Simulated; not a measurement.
# Al4Li4O8, r2SCAN: a self-consistent calculation at fixed positions

Program: an electronic-structure code (development build), plane waves with its own PAW datasets. The cell is strained, with displaced atoms. It was generated, and needn't be a real material.

## Input

Lengths are in Å, energies in eV and positions fractional. Keys for the starting density, mixing and convergence are left out.

```yaml
crystal:
  lattice:
    - [5.203631, 0.003602, -0.00681]
    - [0.003602, 5.178973, 0.004748]
    - [-0.008292, 0.005781, 6.285804]
  atoms:
    - { symbol: Al, position: [0.169234, 0.184584, 0.027368] }
    - { symbol: Al, position: [0.330333, 0.675892, 0.239012] }
    - { symbol: Al, position: [0.835088, 0.82706, 0.501044] }
    - { symbol: Al, position: [0.682093, 0.314731, 0.760743] }
    - { symbol: Li, position: [0.840264, 0.803487, 0.005848] }
    - { symbol: Li, position: [0.702164, 0.328789, 0.244302] }
    - { symbol: Li, position: [0.191365, 0.189369, 0.515673] }
    - { symbol: Li, position: [0.309014, 0.692848, 0.737814] }
    - { symbol: O, position: [0.21349, 0.831984, 0.025774] }
    - { symbol: O, position: [0.672938, 0.709944, 0.278925] }
    - { symbol: O, position: [0.794247, 0.166404, 0.526673] }
    - { symbol: O, position: [0.324186, 0.299657, 0.785549] }
    - { symbol: O, position: [0.714638, 0.654324, 0.719604] }
    - { symbol: O, position: [0.161899, 0.792485, 0.489198] }
    - { symbol: O, position: [0.281309, 0.365262, 0.228513] }
    - { symbol: O, position: [0.846395, 0.202161, 0.971234] }
kpoints:
  mp_grid: { grid: [4, 4, 3], shift: [0.0, 0.5, 0.5] }
magnetization:
  spin_polarized: false
scf:
  occupations: { method: cold, width: 0.2413 }
  lower_state_search: "off"
hamiltonian:
  pseudopotentials: { kind: paw }
  xc: r2scan
basis:
  ecutwfc: 500
```

## Result

- Free energy: -7556.1886 eV per cell, -472.2618 eV per atom (its zero depends on the PAW datasets)
- Energy extrapolated to zero smearing: -7556.1886 eV per cell
- Valence electrons: 72
- k-points at the start of the run: 24
- Spin: not polarised

Electrons near each atom are the smooth valence density's integral over a sphere (radii in Å: Al 1.40, Li 1.40, O 0.95). The spheres may overlap, only waves up to 11 Å⁻¹ are summed, and the values aren't ionic charges.

| Atom | Electrons |
|---|---|
| Al 1 | 4.50 |
| Al 2 | 4.78 |
| Al 3 | 4.67 |
| Al 4 | 4.38 |
| Li 5 | 3.44 |
| Li 6 | 3.34 |
| Li 7 | 3.38 |
| Li 8 | 3.63 |
| O 9 | 5.90 |
| O 10 | 5.88 |
| O 11 | 5.87 |
| O 12 | 5.82 |
| O 13 | 5.87 |
| O 14 | 5.87 |
| O 15 | 5.97 |
| O 16 | 5.94 |

Long-wave Fourier components of the smooth valence density, as the integral over the cell of the density times exp(-iG·r), in electrons:

| h k l | d, Å | Re | Im |
|---|---|---|---|
| 0 0 1 | 6.286 | -0.09 | 0.52 |
| 1 0 0 | 5.204 | 2.23 | -0.43 |
| 0 1 0 | 5.179 | -1.60 | 0.75 |
| 1 0 -1 | 4.013 | 1.63 | -2.92 |
| 1 0 1 | 4.003 | -1.12 | -2.36 |
| 0 1 1 | 4.001 | 2.45 | -1.66 |
| 0 1 -1 | 3.993 | -2.67 | -3.18 |
| 1 1 0 | 3.673 | 7.68 | 0.04 |
| 1 -1 0 | 3.668 | 7.00 | 1.11 |
| 1 -1 -1 | 3.173 | -2.04 | 0.55 |
| 1 1 -1 | 3.172 | -0.39 | -1.15 |
| 1 1 1 | 3.171 | 0.65 | -0.41 |
| 1 -1 1 | 3.164 | 2.11 | 0.38 |
| 0 0 2 | 3.143 | 0.43 | -1.20 |

This state isn't known to be the ground state.
